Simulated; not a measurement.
# RhSb3, PBEsol: a self-consistent calculation at fixed positions

Program: an electronic-structure code (development build), plane waves with its own PAW datasets. The cell is a known structure type with other elements put in, at an estimated volume. It was generated, and needn't be a real material.

## Input

Lengths are in Å, energies in eV and positions fractional. Keys for the starting density, mixing and convergence are left out.

```yaml
crystal:
  lattice:
    - [4.612433, 0.0, 0.0]
    - [0.0, 4.612433, 0.0]
    - [0.0, 0.0, 4.612433]
  atoms:
    - { symbol: Rh, position: [0.0, 0.0, 0.0] }
    - { symbol: Sb, position: [0.0, 0.5, 0.5] }
    - { symbol: Sb, position: [0.5, 0.0, 0.5] }
    - { symbol: Sb, position: [0.5, 0.5, 0.0] }
kpoints:
  mp_grid: { grid: [4, 4, 4], shift: [0.0, 0.0, 0.0] }
magnetization:
  spin_polarized: false
scf:
  occupations: { method: fermi_dirac }
  lower_state_search: "off"
hamiltonian:
  pseudopotentials: { kind: paw }
  xc: pbesol
basis:
  ecutwfc: 420
```

## Result

- Free energy: -25561.7438 eV per cell, -6390.4360 eV per atom (its zero depends on the PAW datasets)
- Energy extrapolated to zero smearing: -25561.7099 eV per cell
- Valence electrons: 62
- k-points at the start of the run: 10
- Spin: not polarised

Electrons near each atom are the smooth valence density's integral over a sphere (radii in Å: Rh 1.40, Sb 1.40). The spheres may overlap, only waves up to 11 Å⁻¹ are summed, and the values aren't ionic charges.

| Atom | Electrons |
|---|---|
| Rh 1 | 15.88 |
| Sb 2 | 12.93 |
| Sb 3 | 12.93 |
| Sb 4 | 12.93 |

Long-wave Fourier components of the smooth valence density, as its integral over the cell times exp(-iG·r), in electrons:

| h k l | d, Å | Re | Im |
|---|---|---|---|
| 0 0 1 | 4.612 | 2.28 | 0.00 |
| 0 1 0 | 4.612 | 2.28 | 0.00 |
| 1 0 0 | 4.612 | 2.28 | 0.00 |
| 0 1 1 | 3.261 | 2.03 | 0.00 |
| 0 1 -1 | 3.261 | 2.03 | 0.00 |
| 1 0 1 | 3.261 | 2.03 | 0.00 |
| 1 0 -1 | 3.261 | 2.03 | 0.00 |
| 1 1 0 | 3.261 | 2.03 | 0.00 |
| 1 -1 0 | 3.261 | 2.03 | 0.00 |
| 1 1 1 | 2.663 | 33.4 | 0.00 |
| 1 1 -1 | 2.663 | 33.4 | 0.00 |
| 1 -1 1 | 2.663 | 33.4 | 0.00 |
| 1 -1 -1 | 2.663 | 33.4 | 0.00 |
| 0 0 2 | 2.306 | 28.8 | 0.00 |

This state isn't known to be the ground state.
